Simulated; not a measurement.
# Sn4S4, r2SCAN: a self-consistent calculation at fixed positions

Program: an electronic-structure code (development build), plane waves with its own PAW datasets. The cell matches entry 1011253 of the Crystallography Open Database, at 0.984 times its volume per atom.

## Input

Lengths are in Å, energies in eV and positions fractional. Keys for the starting density, mixing and convergence are left out.

```yaml
crystal:
  lattice:
    - [3.95917239, 0.0, 0.0]
    - [0.0, 4.30734081, 0.0]
    - [0.0, 0.0, 11.12149429]
  atoms:
    - { symbol: Sn, position: [0.25, 0.115, 0.118] }
    - { symbol: Sn, position: [0.25, 0.385, 0.618] }
    - { symbol: Sn, position: [0.75, 0.885, 0.882] }
    - { symbol: Sn, position: [0.75, 0.615, 0.382] }
    - { symbol: S, position: [0.75, 0.522, 0.15] }
    - { symbol: S, position: [0.75, 0.978, 0.65] }
    - { symbol: S, position: [0.25, 0.478, 0.85] }
    - { symbol: S, position: [0.25, 0.022, 0.35] }
kpoints:
  mp_grid: { grid: [5, 4, 2], shift: [0.0, 0.0, 0.5] }
magnetization:
  spin_polarized: false
scf:
  occupations: { method: gaussian, width: 0.2956 }
  lower_state_search: "off"
hamiltonian:
  pseudopotentials: { kind: paw }
  xc: r2scan
basis:
  ecutwfc: 500
```

## Result

- Free energy: -27781.6621 eV per cell, -3472.7078 eV per atom (its zero depends on the PAW datasets)
- Energy extrapolated to zero smearing: -27781.6620 eV per cell
- Valence electrons: 80
- k-points at the start of the run: 9
- Spin: not polarised

Electrons near each atom are the smooth valence density's integral over a sphere (radii in Å: Sn 1.40, S 1.32). The spheres may overlap, only waves up to 11 Å⁻¹ are summed, and the values aren't ionic charges.

| Atom | Electrons |
|---|---|
| Sn 1 | 12.09 |
| Sn 2 | 12.09 |
| Sn 3 | 12.09 |
| Sn 4 | 12.09 |
| S 5 | 5.33 |
| S 6 | 5.33 |
| S 7 | 5.33 |
| S 8 | 5.33 |

Long-wave Fourier components of the smooth valence density, as its integral over the cell times exp(-iG·r), in electrons:

| h k l | d, Å | Re | Im |
|---|---|---|---|
| 0 0 2 | 5.561 | -1.67 | 0.00 |
| 0 1 1 | 4.017 | 13.2 | 0.00 |
| 0 1 -1 | 4.017 | 13.2 | 0.00 |
| 0 1 2 | 3.405 | -21.8 | 0.00 |
| 0 1 -2 | 3.405 | 21.8 | 0.00 |
| 1 0 2 | 3.225 | -22.9 | 0.00 |
| 1 0 -2 | 3.225 | 22.9 | 0.00 |
| 1 1 0 | 2.915 | -22.2 | 0.00 |
| 1 -1 0 | 2.915 | 22.2 | 0.00 |
| 1 1 1 | 2.820 | -23.2 | 0.00 |
| 1 1 -1 | 2.820 | 23.2 | 0.00 |
| 1 -1 1 | 2.820 | -23.2 | 0.00 |
| 1 -1 -1 | 2.820 | 23.2 | 0.00 |
| 0 1 3 | 2.810 | -4.90 | 0.00 |

This state isn't known to be the ground state.
